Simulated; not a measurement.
# Ru4Se8, a composed functional: a self-consistent calculation at fixed positions

Program: an electronic-structure code (development build), plane waves with its own PAW datasets. The cell matches entry 1539207 of the Crystallography Open Database, at 0.996 times its volume per atom.

## Input

Lengths are in Å, energies in eV and positions fractional. Keys for the starting density, mixing and convergence are left out.

```yaml
crystal:
  lattice:
    - [5.91296131, 0.0, 0.0]
    - [0.0, 5.91296131, 0.0]
    - [0.0, 0.0, 5.91296131]
  atoms:
    - { symbol: Ru, position: [0.0, 0.0, 0.0] }
    - { symbol: Ru, position: [0.5, 0.0, 0.5] }
    - { symbol: Ru, position: [0.5, 0.5, 0.0] }
    - { symbol: Ru, position: [0.0, 0.5, 0.5] }
    - { symbol: Se, position: [0.38, 0.38, 0.38] }
    - { symbol: Se, position: [0.12, 0.62, 0.88] }
    - { symbol: Se, position: [0.88, 0.12, 0.62] }
    - { symbol: Se, position: [0.62, 0.88, 0.12] }
    - { symbol: Se, position: [0.62, 0.62, 0.62] }
    - { symbol: Se, position: [0.88, 0.38, 0.12] }
    - { symbol: Se, position: [0.12, 0.88, 0.38] }
    - { symbol: Se, position: [0.38, 0.12, 0.88] }
kpoints:
  mp_grid: { grid: [3, 3, 3], shift: [0.5, 0.5, 0.5] }
magnetization:
  spin_polarized: false
scf:
  occupations: { method: fermi_dirac }
hamiltonian:
  pseudopotentials: { kind: paw }
  xc:
    exchange: { pbe: { weight: 1.0, kappa: 0.709, mu: 0.2375 } }
    correlation: { lyp: 1.0 }
total_charge: 1
basis:
  ecutwfc: 420
```

## Result

- Free energy: -67374.7053 eV per cell, -5614.5588 eV per atom (its zero depends on the PAW datasets)
- Energy extrapolated to zero smearing: -67374.5750 eV per cell
- Valence electrons: 191
- k-points at the start of the run: 4
- Spin: not polarised

Electrons near each atom are the smooth valence density's integral over a sphere (radii in Å: Ru 1.40, Se 1.40). The spheres may overlap, only waves up to 11 Å⁻¹ are summed, and the values aren't ionic charges.

| Atom | Electrons |
|---|---|
| Ru 1 | 15.42 |
| Ru 2 | 15.42 |
| Ru 3 | 15.42 |
| Ru 4 | 15.42 |
| Se 5 | 15.24 |
| Se 6 | 15.24 |
| Se 7 | 15.24 |
| Se 8 | 15.24 |
| Se 9 | 15.24 |
| Se 10 | 15.24 |
| Se 11 | 15.24 |
| Se 12 | 15.24 |

Long-wave Fourier components of the smooth valence density, as its integral over the cell times exp(-iG·r), in electrons:

| h k l | d, Å | Re | Im |
|---|---|---|---|
| 1 1 1 | 3.414 | 6.85 | 0.00 |
| 1 1 -1 | 3.414 | 6.85 | 0.00 |
| 1 -1 1 | 3.414 | 6.85 | 0.00 |
| 1 -1 -1 | 3.414 | 6.85 | 0.00 |
| 0 0 2 | 2.957 | 43.7 | 0.00 |
| 0 2 0 | 2.957 | 43.7 | 0.00 |
| 2 0 0 | 2.957 | 43.7 | 0.00 |
| 0 2 1 | 2.644 | 54.3 | 0.00 |
| 0 2 -1 | 2.644 | -54.3 | 0.00 |
| 1 0 2 | 2.644 | 54.3 | 0.00 |
| 1 0 -2 | 2.644 | -54.3 | 0.00 |
| 2 1 0 | 2.644 | 54.3 | 0.00 |
| 2 -1 0 | 2.644 | -54.3 | 0.00 |
| 1 1 2 | 2.414 | -37.0 | 0.00 |

This state isn't known to be the ground state.
